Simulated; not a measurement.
# Mn6Sn2, r2SCAN: a self-consistent calculation at fixed positions

Program: an electronic-structure code (development build), plane waves with its own PAW datasets. The cell is strained, with displaced atoms. It was generated, and needn't be a real material.

## Input

Lengths are in Å, energies in eV and positions fractional. Keys for the starting density, mixing and convergence are left out.

```yaml
crystal:
  lattice:
    - [2.849716, 4.963584, -0.227072]
    - [-3.036108, 5.071198, -0.127712]
    - [-0.079383, -0.163651, 4.559675]
  atoms:
    - { symbol: Mn, position: [0.852938, 0.820254, 0.260134] }
    - { symbol: Mn, position: [0.175773, 0.655538, 0.736911] }
    - { symbol: Mn, position: [0.320306, 0.839214, 0.232782] }
    - { symbol: Mn, position: [0.204233, 0.170567, 0.749895] }
    - { symbol: Mn, position: [0.836294, 0.330942, 0.257083] }
    - { symbol: Mn, position: [0.697918, 0.146252, 0.749181] }
    - { symbol: Sn, position: [0.245773, 0.367229, 0.211506] }
    - { symbol: Sn, position: [0.660558, 0.620842, 0.725297] }
kpoints:
  mp_grid: { grid: [4, 4, 4], shift: [0.0, 0.5, 0.0] }
magnetization:
  spin_polarized: false
scf:
  occupations: { method: gaussian, width: 0.1259 }
  lower_state_search: "off"
hamiltonian:
  pseudopotentials: { kind: paw }
  xc: r2scan
basis:
  ecutwfc: 500
```

## Result

- Free energy: -35489.7140 eV per cell, -4436.2143 eV per atom (its zero depends on the PAW datasets)
- Energy extrapolated to zero smearing: -35489.6324 eV per cell
- Valence electrons: 118
- k-points at the start of the run: 32
- Spin: not polarised

Electrons near each atom are the smooth valence density's integral over a sphere (radii in Å: Mn 1.40, Sn 1.40). The spheres may overlap, only waves up to 11 Å⁻¹ are summed, and the values aren't ionic charges.

| Atom | Electrons |
|---|---|
| Mn 1 | 14.29 |
| Mn 2 | 14.36 |
| Mn 3 | 14.21 |
| Mn 4 | 14.39 |
| Mn 5 | 14.40 |
| Mn 6 | 14.16 |
| Sn 7 | 12.54 |
| Sn 8 | 12.37 |

Long-wave Fourier components of the smooth valence density, as its integral over the cell times exp(-iG·r), in electrons:

| h k l | d, Å | Re | Im |
|---|---|---|---|
| 0 1 0 | 5.158 | -2.77 | -0.18 |
| 1 1 0 | 5.005 | 1.18 | -1.50 |
| 1 0 0 | 4.986 | 8.74 | -3.76 |
| 0 0 1 | 4.549 | -0.20 | 0.24 |
| 1 1 -1 | 3.494 | 4.66 | -1.64 |
| 1 0 -1 | 3.478 | -3.02 | 3.54 |
| 0 1 -1 | 3.421 | -5.95 | -2.59 |
| 0 1 1 | 3.403 | 7.20 | -2.39 |
| 1 0 1 | 3.254 | 1.55 | -12.5 |
| 1 1 1 | 3.252 | -6.91 | 2.91 |
| 1 2 0 | 2.951 | -5.58 | 7.92 |
| 1 -1 0 | 2.940 | -6.66 | 3.00 |
| 2 1 0 | 2.855 | -6.06 | 16.0 |
| 0 2 0 | 2.579 | -26.3 | -1.98 |

This state isn't known to be the ground state.
